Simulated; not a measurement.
# Ge4Zn4P8F12Na2Tl4Rh2, PBE: a self-consistent calculation at fixed positions

Program: an electronic-structure code (development build), plane waves with its own PAW datasets. The cell is a stack of two films. It was generated, and needn't be a real material.

## Input

Lengths are in Å, energies in eV and positions fractional. Keys for the starting density, mixing and convergence are left out.

```yaml
crystal:
  lattice:
    - [5.791204, 0.130138, 0.031373]
    - [3.023082, 5.475366, 0.128546]
    - [0.108888, 0.399875, 19.571969]
  atoms:
    - { symbol: Ge, position: [0.023935, 0.602472, 0.17338] }
    - { symbol: Ge, position: [0.795072, 0.029821, 0.414084] }
    - { symbol: Ge, position: [0.326833, 0.021788, 0.107901] }
    - { symbol: Ge, position: [0.107718, 0.423852, 0.356483] }
    - { symbol: Zn, position: [0.60598, 0.429173, 0.04694] }
    - { symbol: Zn, position: [0.423234, 0.813399, 0.297] }
    - { symbol: Zn, position: [0.753723, 0.18143, 0.23149] }
    - { symbol: Zn, position: [0.509184, 0.617975, 0.476856] }
    - { symbol: P, position: [0.951886, 0.313253, 0.144102] }
    - { symbol: P, position: [0.754915, 0.704935, 0.385403] }
    - { symbol: P, position: [0.628256, 0.899277, 0.197498] }
    - { symbol: P, position: [0.408135, 0.312509, 0.446253] }
    - { symbol: P, position: [0.513358, 0.13244, 0.009662] }
    - { symbol: P, position: [0.292405, 0.532456, 0.261922] }
    - { symbol: P, position: [0.226196, 0.733931, 0.077868] }
    - { symbol: P, position: [0.023862, 0.1191, 0.332445] }
    - { symbol: F, position: [0.815135, 0.397585, 0.669596] }
    - { symbol: F, position: [0.13783, 0.749391, 0.908947] }
    - { symbol: F, position: [0.204561, 0.213461, 0.53897] }
    - { symbol: F, position: [0.498306, 0.547455, 0.785138] }
    - { symbol: F, position: [0.162832, 0.766401, 0.539702] }
    - { symbol: F, position: [0.496653, 0.0777, 0.781984] }
    - { symbol: F, position: [0.828125, 0.939173, 0.670387] }
    - { symbol: F, position: [0.133177, 0.244615, 0.91234] }
    - { symbol: F, position: [0.621054, 0.75785, 0.545746] }
    - { symbol: F, position: [0.986591, 0.094773, 0.782981] }
    - { symbol: F, position: [0.35112, 0.418145, 0.667366] }
    - { symbol: F, position: [0.685456, 0.726211, 0.907952] }
    - { symbol: Na, position: [0.978862, 0.612524, 0.60279] }
    - { symbol: Na, position: [0.303919, 0.9194, 0.8506] }
    - { symbol: Tl, position: [0.642219, 0.262393, 0.547088] }
    - { symbol: Tl, position: [0.985387, 0.572296, 0.786429] }
    - { symbol: Tl, position: [0.347261, 0.904402, 0.663867] }
    - { symbol: Tl, position: [0.649678, 0.254605, 0.911905] }
    - { symbol: Rh, position: [0.654587, 0.232461, 0.726544] }
    - { symbol: Rh, position: [0.994648, 0.574863, 0.963002] }
kpoints:
  mp_grid: { grid: [4, 4, 1], shift: [0.0, 0.0, 0.5] }
magnetization:
  spin_polarized: false
scf:
  occupations: { method: fermi_dirac }
  lower_state_search: "off"
hamiltonian:
  pseudopotentials: { kind: paw }
  xc: pbe
basis:
  ecutwfc: 420
```

## Result

- Free energy: -107751.8230 eV per cell, -2993.1062 eV per atom (its zero depends on the PAW datasets)
- Energy extrapolated to zero smearing: -107751.6326 eV per cell
- Valence electrons: 332
- k-points at the start of the run: 10
- Spin: not polarised

Electrons near each atom are the smooth valence density's integral over a sphere (radii in Å: Ge 1.40, Zn 1.40, P 1.39, F 0.96, Na 1.40, Tl 1.40, Rh 1.40). The spheres may overlap, only waves up to 11 Å⁻¹ are summed, and the values aren't ionic charges.

| Atom | Electrons |
|---|---|
| Ge 1 | 13.51 |
| Ge 2 | 13.28 |
| Ge 3 | 13.40 |
| Ge 4 | 13.61 |
| Zn 5 | 11.48 |
| Zn 6 | 11.53 |
| Zn 7 | 11.39 |
| Zn 8 | 11.64 |
| P 9 | 4.92 |
| P 10 | 5.03 |
| P 11 | 4.81 |
| P 12 | 4.93 |
| P 13 | 4.56 |
| P 14 | 4.71 |
| P 15 | 4.63 |
| P 16 | 4.76 |
| F 17 | 6.68 |
| F 18 | 6.71 |
| F 19 | 6.60 |
| F 20 | 6.65 |
| F 21 | 6.66 |
| F 22 | 6.71 |
| F 23 | 6.70 |
| F 24 | 6.66 |
| F 25 | 6.70 |
| F 26 | 6.70 |
| F 27 | 6.72 |
| F 28 | 6.73 |
| Na 29 | 8.57 |
| Na 30 | 8.68 |
| Tl 31 | 11.40 |
| Tl 32 | 11.11 |
| Tl 33 | 11.11 |
| Tl 34 | 11.30 |
| Rh 35 | 16.69 |
| Rh 36 | 16.23 |

Long-wave Fourier components of the smooth valence density, as its integral over the cell times exp(-iG·r), in electrons:

| h k l | d, Å | Re | Im |
|---|---|---|---|
| 0 0 1 | 19.559 | -4.42 | 30.0 |
| 0 0 2 | 9.779 | -7.36 | 2.23 |
| 0 0 3 | 6.520 | -1.38 | 4.49 |
| 0 1 0 | 5.403 | -15.4 | -6.72 |
| 0 1 1 | 5.263 | 1.66 | -1.84 |
| 1 1 0 | 5.201 | 2.24 | 12.1 |
| 0 1 -1 | 5.154 | -15.4 | -0.03 |
| 1 1 1 | 5.062 | -18.3 | 6.04 |
| 1 0 0 | 5.007 | -5.50 | 12.0 |
| 1 1 -1 | 4.991 | -7.30 | -17.2 |
| 0 0 4 | 4.890 | -0.61 | 13.2 |
| 1 0 -1 | 4.863 | 22.2 | -0.57 |
| 1 0 1 | 4.838 | 2.43 | -18.0 |
| 0 1 2 | 4.813 | -21.3 | 10.8 |

This state isn't known to be the ground state.
